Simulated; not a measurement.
# Sr2V2O6, r2SCAN: a self-consistent calculation at fixed positions

Program: an electronic-structure code (development build), plane waves with its own PAW datasets. The cell matches entry 1512118 of the Crystallography Open Database, at 1.041 times its volume per atom.

## Input

Lengths are in Å, energies in eV and positions fractional. Keys for the starting density, mixing and convergence are left out.

```yaml
crystal:
  lattice:
    - [7.78889524, 0.0, 0.0]
    - [0.0, 3.89444762, 0.0]
    - [0.0, 0.0, 3.89444762]
  atoms:
    - { symbol: Sr, position: [0.0, 0.0, 0.0] }
    - { symbol: Sr, position: [0.5, 0.0, 0.0] }
    - { symbol: V, position: [0.25, 0.5, 0.5], spin: 2.0 }
    - { symbol: V, position: [0.75, 0.5, 0.5], spin: 2.0 }
    - { symbol: O, position: [0.25, 0.0, 0.5] }
    - { symbol: O, position: [0.75, 0.0, 0.5] }
    - { symbol: O, position: [0.0, 0.5, 0.5] }
    - { symbol: O, position: [0.5, 0.5, 0.5] }
    - { symbol: O, position: [0.25, 0.5, 0.0] }
    - { symbol: O, position: [0.75, 0.5, 0.0] }
kpoints:
  mp_grid: { grid: [3, 5, 5], shift: [0.5, 0.0, 0.0] }
magnetization:
  spin_polarized: true
scf:
  occupations: { method: gaussian, width: 0.0531 }
hamiltonian:
  pseudopotentials: { kind: paw }
  xc: r2scan
basis:
  ecutwfc: 500
```

## Result

- Free energy: -16370.5565 eV per cell, -1637.0556 eV per atom (its zero depends on the PAW datasets)
- Energy extrapolated to zero smearing: -16370.5544 eV per cell
- Valence electrons: 82
- k-points at the start of the run: 12
- Spin: collinear
- Total spin moment of the cell: about 2.0 μB

Electrons near each atom are the smooth valence density's integral over a sphere (radii in Å: Sr 1.40, V 1.40, O 0.95). The spheres may overlap, only waves up to 11 Å⁻¹ are summed, and the values aren't ionic charges. The spin moments are the program's own, from other spheres that don't overlap.

| Atom | Electrons | Spin moment, μB |
|---|---|---|
| Sr 1 | 8.04 | 0.00 |
| Sr 2 | 8.04 | 0.00 |
| V 3 | 13.19 | 0.85 |
| V 4 | 13.19 | 0.85 |
| O 5 | 5.75 | -0.03 |
| O 6 | 5.75 | -0.03 |
| O 7 | 5.75 | -0.03 |
| O 8 | 5.75 | -0.03 |
| O 9 | 5.75 | -0.03 |
| O 10 | 5.75 | -0.03 |

Long-wave Fourier components of the smooth valence density, as its integral over the cell times exp(-iG·r), in electrons:

| h k l | d, Å | Re | Im |
|---|---|---|---|
| 0 0 1 | 3.894 | -17.3 | 0.00 |
| 0 1 0 | 3.894 | -17.3 | 0.00 |
| 2 0 0 | 3.894 | -17.3 | 0.00 |
| 0 1 1 | 2.754 | 15.1 | 0.00 |
| 0 1 -1 | 2.754 | 15.1 | 0.00 |
| 2 0 1 | 2.754 | 15.1 | 0.00 |
| 2 0 -1 | 2.754 | 15.1 | 0.00 |
| 2 1 0 | 2.754 | 15.1 | 0.00 |
| 2 -1 0 | 2.754 | 15.1 | 0.00 |
| 2 1 1 | 2.248 | 14.4 | 0.00 |
| 2 1 -1 | 2.248 | 14.4 | 0.00 |
| 2 -1 1 | 2.248 | 14.4 | 0.00 |
| 2 -1 -1 | 2.248 | 14.4 | 0.00 |
| 0 0 2 | 1.947 | 32.7 | 0.00 |

This state isn't known to be the ground state.
